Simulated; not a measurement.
# Ni2Cr4O8, PBE +U: a self-consistent calculation at fixed positions

Program: an electronic-structure code (development build), plane waves with its own PAW datasets. The cell matches entry 1011030 of the Crystallography Open Database, at 1.002 times its volume per atom.

## Input

Lengths are in Å, energies in eV and positions fractional. Keys for the starting density, mixing and convergence are left out.

```yaml
crystal:
  lattice:
    - [0.0, 4.15237168, 4.15237168]
    - [4.15237168, 0.0, 4.15237168]
    - [4.15237168, 4.15237168, 0.0]
  atoms:
    - { symbol: Ni, position: [0.0, 0.0, 0.0] }
    - { symbol: Ni, position: [0.25, 0.25, 0.25] }
    - { symbol: Cr, position: [0.625, 0.625, 0.625] }
    - { symbol: Cr, position: [0.125, 0.625, 0.625] }
    - { symbol: Cr, position: [0.625, 0.625, 0.125] }
    - { symbol: Cr, position: [0.625, 0.125, 0.625] }
    - { symbol: O, position: [0.375, 0.375, 0.375] }
    - { symbol: O, position: [0.375, 0.875, 0.875] }
    - { symbol: O, position: [0.375, 0.375, 0.875] }
    - { symbol: O, position: [0.875, 0.375, 0.875] }
    - { symbol: O, position: [0.875, 0.375, 0.375] }
    - { symbol: O, position: [0.875, 0.875, 0.875] }
    - { symbol: O, position: [0.375, 0.875, 0.375] }
    - { symbol: O, position: [0.875, 0.875, 0.375] }
kpoints:
  mp_grid: { grid: [4, 4, 4], shift: [0.0, 0.0, 0.0] }
magnetization:
  spin_polarized: true
scf:
  occupations: { method: fermi_dirac, width: 0.1228 }
hamiltonian:
  pseudopotentials: { kind: paw }
  xc: pbe
  hubbard:
    projectors: all-electron-ortho-atomic
    sites:
      - { species: Cr, l: d, u_eff: 4.11 }
      - { species: Ni, l: d, u_eff: 4.97 }
basis:
  ecutwfc: 420
```

## Result

- Free energy: -29717.8675 eV per cell, -2122.7048 eV per atom (its zero depends on the PAW datasets)
- Energy extrapolated to zero smearing: -29717.8670 eV per cell
- Valence electrons: 140
- k-points at the start of the run: 36 (the crystal's symmetry wasn't imposed)
- Spin: collinear
- Total spin moment of the cell: about 2.0 μB

Electrons near each atom are the smooth valence density's integral over a sphere (radii in Å: Ni 1.38, Cr 1.40, O 0.95). The spheres may overlap, only waves up to 11 Å⁻¹ are summed, and the values aren't ionic charges. The spin moments are the program's own, from other spheres that don't overlap.

| Atom | Electrons | Spin moment, μB |
|---|---|---|
| Ni 1 | 18.89 | -1.56 |
| Ni 2 | 18.89 | -1.56 |
| Cr 3 | 13.55 | -2.61 |
| Cr 4 | 13.56 | 2.58 |
| Cr 5 | 13.56 | 2.58 |
| Cr 6 | 13.56 | 2.58 |
| O 7 | 5.77 | -0.09 |
| O 8 | 5.76 | -0.07 |
| O 9 | 5.76 | -0.07 |
| O 10 | 5.76 | -0.07 |
| O 11 | 5.76 | -0.07 |
| O 12 | 5.77 | -0.09 |
| O 13 | 5.76 | -0.07 |
| O 14 | 5.76 | -0.07 |

Long-wave Fourier components of the smooth valence density, as its integral over the cell times exp(-iG·r), in electrons:

| h k l | d, Å | Re | Im |
|---|---|---|---|
| 0 0 1 | 4.795 | -0.56 | 0.56 |
| 0 1 0 | 4.795 | -0.56 | 0.56 |
| 1 0 0 | 4.795 | -0.56 | 0.56 |
| 1 1 1 | 4.795 | -0.62 | -0.62 |
| 0 1 1 | 4.152 | 0.00 | -0.04 |
| 1 0 1 | 4.152 | 0.00 | -0.04 |
| 1 1 0 | 4.152 | 0.00 | -0.04 |
| 0 1 -1 | 2.936 | 26.6 | 0.00 |
| 1 0 -1 | 2.936 | 26.6 | 0.00 |
| 1 1 2 | 2.936 | 26.5 | 0.00 |
| 1 -1 0 | 2.936 | 26.6 | 0.00 |
| 1 2 1 | 2.936 | 26.5 | 0.00 |
| 2 1 1 | 2.936 | 26.5 | 0.00 |
| 1 1 -1 | 2.504 | 23.8 | -23.8 |

This state isn't known to be the ground state.
